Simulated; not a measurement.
# ZrF6Li2Pd, HSE06: a self-consistent calculation at fixed positions

Program: an electronic-structure code (development build), plane waves with its own PAW datasets. The cell is a crystal's, with a point defect. It was generated, and needn't be a real material.

## Input

Lengths are in Å, energies in eV and positions fractional. Keys for the starting density, mixing and convergence are left out.

```yaml
crystal:
  lattice:
    - [2.663773, 4.566202, -0.02743]
    - [-2.544188, 4.49716, -0.061618]
    - [0.03202, -0.048153, 4.929357]
  atoms:
    - { symbol: Zr, position: [0.013321, 0.985741, 0.981454] }
    - { symbol: F, position: [0.66487, 0.356866, 0.265078] }
    - { symbol: F, position: [0.040453, 0.643764, 0.266038] }
    - { symbol: F, position: [0.329509, 0.016038, 0.267122] }
    - { symbol: F, position: [0.984066, 0.356937, 0.772342] }
    - { symbol: F, position: [0.32038, 0.671898, 0.733567] }
    - { symbol: F, position: [0.693344, 0.98721, 0.773349] }
    - { symbol: Li, position: [0.327503, 0.336982, 0.456297] }
    - { symbol: Li, position: [0.704304, 0.656071, 0.522635] }
    - { symbol: Pd, position: [0.260683, 0.399752, 0.999168] }
kpoints:
  mp_grid: { grid: [3, 3, 2], shift: [0, 0, 0] }
magnetization:
  spin_polarized: false
scf:
  occupations: { method: fermi_dirac, width: 0.0395 }
hamiltonian:
  pseudopotentials: { kind: paw }
  xc: hse06
basis:
  ecutwfc: 420
```

## Result

The hybrid ran on the mesh above. Its free energy and density were then corrected to a 4×4×4 mesh, by adding the change that a PBE run showed between the two meshes.

- Free energy: -16425.8762 eV per cell, -1642.5876 eV per atom (its zero depends on the PAW datasets)
- Valence electrons: 78
- k-points at the start of the run: 10
- Spin: not polarised

Electrons near each atom are the smooth valence density's integral over a sphere (radii in Å: Zr 1.40, F 0.96, Li 1.40, Pd 1.40). The spheres may overlap, only waves up to 11 Å⁻¹ are summed, and the values aren't ionic charges.

| Atom | Electrons |
|---|---|
| Zr 1 | 10.11 |
| F 2 | 6.74 |
| F 3 | 6.93 |
| F 4 | 6.76 |
| F 5 | 6.84 |
| F 6 | 6.82 |
| F 7 | 6.79 |
| Li 8 | 3.78 |
| Li 9 | 3.02 |
| Pd 10 | 18.32 |

Long-wave Fourier components of the smooth valence density, as its integral over the cell times exp(-iG·r), in electrons:

| h k l | d, Å | Re | Im |
|---|---|---|---|
| 0 0 1 | 4.928 | 18.4 | 0.58 |
| 1 0 0 | 4.567 | 6.70 | -16.2 |
| 1 1 0 | 4.530 | -1.83 | 13.1 |
| 0 1 0 | 4.463 | -8.44 | -7.46 |
| 1 1 -1 | 3.369 | 0.81 | 9.99 |
| 1 0 1 | 3.353 | 4.84 | -9.45 |
| 1 0 -1 | 3.347 | 10.6 | -14.2 |
| 0 1 -1 | 3.344 | 1.20 | -9.59 |
| 1 1 1 | 3.303 | 0.05 | 11.6 |
| 0 1 1 | 3.274 | -3.64 | -6.16 |
| 2 1 0 | 2.643 | 4.69 | 5.49 |
| 1 -1 0 | 2.603 | -0.87 | 6.77 |
| 1 2 0 | 2.583 | 1.77 | -1.85 |
| 0 0 2 | 2.464 | -11.0 | 6.35 |

This state isn't known to be the ground state.
